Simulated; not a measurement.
# Pd4As4Se4, PBE with spin-orbit coupling: a self-consistent calculation at fixed positions

Program: an electronic-structure code (development build), plane waves with its own PAW datasets. The cell matches entry 9012263 of the Crystallography Open Database, at 0.995 times its volume per atom.

## Input

Lengths are in Å, energies in eV and positions fractional. Keys for the starting density, mixing and convergence are left out.

```yaml
crystal:
  lattice:
    - [6.084047, 0.0, 0.0]
    - [0.0, 6.084047, 0.0]
    - [0.0, 0.0, 6.084047]
  atoms:
    - { symbol: Pd, position: [0.9939, 0.9939, 0.9939] }
    - { symbol: Pd, position: [0.5061, 0.0061, 0.4939] }
    - { symbol: Pd, position: [0.4939, 0.5061, 0.0061] }
    - { symbol: Pd, position: [0.0061, 0.4939, 0.5061] }
    - { symbol: As, position: [0.61403, 0.61403, 0.61403] }
    - { symbol: As, position: [0.88597, 0.38597, 0.11403] }
    - { symbol: As, position: [0.11403, 0.88597, 0.38597] }
    - { symbol: As, position: [0.38597, 0.11403, 0.88597] }
    - { symbol: Se, position: [0.3838, 0.3838, 0.3838] }
    - { symbol: Se, position: [0.1162, 0.6162, 0.8838] }
    - { symbol: Se, position: [0.8838, 0.1162, 0.6162] }
    - { symbol: Se, position: [0.6162, 0.8838, 0.1162] }
kpoints:
  mp_grid: { grid: [3, 3, 3], shift: [0.0, 0.0, 0.0] }
magnetization:
  noncollinear: true
  spin_orbit: true
scf:
  occupations: { method: fermi_dirac, width: 0.1208 }
hamiltonian:
  pseudopotentials: { kind: paw_fr }
  xc: pbe
basis:
  ecutwfc: 420
```

## Result

- Free energy: -69205.4537 eV per cell, -5767.1211 eV per atom (its zero depends on the PAW datasets)
- Energy extrapolated to zero smearing: -69205.3072 eV per cell
- Valence electrons: 196
- k-points at the start of the run: 4
- Spin: spinor wavefunctions, with every site's spin moment under 0.01 μB

Electrons near each atom are the smooth valence density's integral over a sphere (radii in Å: Pd 1.40, As 1.40, Se 1.40). The spheres may overlap, only waves up to 11 Å⁻¹ are summed, and the values aren't ionic charges.

| Atom | Electrons |
|---|---|
| Pd 1 | 17.51 |
| Pd 2 | 17.51 |
| Pd 3 | 17.51 |
| Pd 4 | 17.51 |
| As 5 | 14.00 |
| As 6 | 14.00 |
| As 7 | 14.00 |
| As 8 | 14.00 |
| Se 9 | 15.17 |
| Se 10 | 15.17 |
| Se 11 | 15.17 |
| Se 12 | 15.17 |

Long-wave Fourier components of the smooth valence density, as its integral over the cell times exp(-iG·r), in electrons:

| h k l | d, Å | Re | Im |
|---|---|---|---|
| 0 1 1 | 4.302 | 0.00 | 4.11 |
| 0 1 -1 | 4.302 | 0.00 | 4.11 |
| 1 0 1 | 4.302 | 0.00 | 4.11 |
| 1 0 -1 | 4.302 | 0.00 | -4.11 |
| 1 1 0 | 4.302 | 0.00 | 4.11 |
| 1 -1 0 | 4.302 | 0.00 | 4.11 |
| 1 1 1 | 3.513 | 13.4 | 1.65 |
| 1 1 -1 | 3.513 | 13.4 | -1.65 |
| 1 -1 1 | 3.513 | 13.4 | -1.65 |
| 1 -1 -1 | 3.513 | 13.4 | 1.65 |
| 0 0 2 | 3.042 | 57.3 | 0.00 |
| 0 2 0 | 3.042 | 57.3 | 0.00 |
| 2 0 0 | 3.042 | 57.3 | 0.00 |
| 0 1 2 | 2.721 | 0.00 | 1.05 |

This state isn't known to be the ground state.
